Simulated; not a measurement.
# Ge2S2U2, PBEsol: a self-consistent calculation at fixed positions

Program: an electronic-structure code (development build), plane waves with its own PAW datasets. The cell matches entry 1537526 of the Crystallography Open Database, at 1.011 times its volume per atom.

## Input

Lengths are in Å, energies in eV and positions fractional. Keys for the starting density, mixing and convergence are left out.

```yaml
crystal:
  lattice:
    - [3.82505, 0.0, 0.0]
    - [0.0, 3.82505, 0.0]
    - [0.0, 0.0, 8.335583]
  atoms:
    - { symbol: Ge, position: [0.0, 0.5, 0.632] }
    - { symbol: Ge, position: [0.5, 0.0, 0.368] }
    - { symbol: S, position: [0.0, 0.0, 0.0] }
    - { symbol: S, position: [0.5, 0.5, 0.0] }
    - { symbol: U, position: [0.0, 0.5, 0.2888], spin: 2, spin_axis: [0.44721, 0.0, 0.89443] }
    - { symbol: U, position: [0.5, 0.0, 0.7112], spin: 2, spin_axis: [0.44721, 0.0, -0.89443] }
kpoints:
  mp_grid: { grid: [5, 5, 2], shift: [0.0, 0.0, 0.5] }
magnetization:
  noncollinear: true
  spin_orbit: false
scf:
  occupations: { method: fermi_dirac }
hamiltonian:
  pseudopotentials: { kind: paw }
  xc: pbesol
basis:
  ecutwfc: 420
```

## Result

- Free energy: -38090.2050 eV per cell, -6348.3675 eV per atom (its zero depends on the PAW datasets)
- Energy extrapolated to zero smearing: -38090.0587 eV per cell
- Valence electrons: 68
- k-points at the start of the run: 6
- Spin: spinor wavefunctions
- Total spin moment of the cell: about (0.0, 0.0, 0.0) μB

Electrons near each atom are the smooth valence density's integral over a sphere (radii in Å: Ge 1.40, S 1.32, U 1.40). The spheres may overlap, only waves up to 11 Å⁻¹ are summed, and the values aren't ionic charges. The spin moments are the program's own, under a smooth weight round each atom that overlaps its neighbours', so an atom can show some of a neighbour's spin and they needn't add up to the total.

| Atom | Electrons | Spin moment (x, y, z), μB |
|---|---|---|
| Ge 1 | 13.26 | 0.00, 0.00, 0.01 |
| Ge 2 | 13.26 | 0.00, 0.00, -0.01 |
| S 3 | 5.16 | 0.00, 0.00, 0.00 |
| S 4 | 5.16 | 0.00, 0.00, 0.00 |
| U 5 | 10.96 | 0.00, 0.00, 1.25 |
| U 6 | 10.96 | 0.00, 0.00, -1.25 |

Long-wave Fourier components of the smooth valence density, as the integral over the cell of the density times exp(-iG·r), in electrons:

| h k l | d, Å | Re | Im |
|---|---|---|---|
| 0 0 1 | 8.336 | -13.1 | 0.00 |
| 0 0 2 | 4.168 | -8.93 | 0.00 |
| 0 1 1 | 3.477 | 0.00 | -2.43 |
| 0 1 -1 | 3.477 | 0.00 | 2.43 |
| 1 0 1 | 3.477 | 0.00 | 2.43 |
| 1 0 -1 | 3.477 | 0.00 | -2.43 |
| 0 1 2 | 2.818 | 0.00 | 14.0 |
| 0 1 -2 | 2.818 | 0.00 | -14.0 |
| 1 0 2 | 2.818 | 0.00 | -14.0 |
| 1 0 -2 | 2.818 | 0.00 | 14.0 |
| 0 0 3 | 2.779 | 25.6 | 0.00 |
| 1 1 0 | 2.705 | -22.8 | 0.00 |
| 1 -1 0 | 2.705 | -22.8 | 0.00 |
| 1 1 1 | 2.573 | 17.5 | 0.00 |

This state isn't known to be the ground state. An open f shell has many self-consistent states, and a run often ends in a higher one.
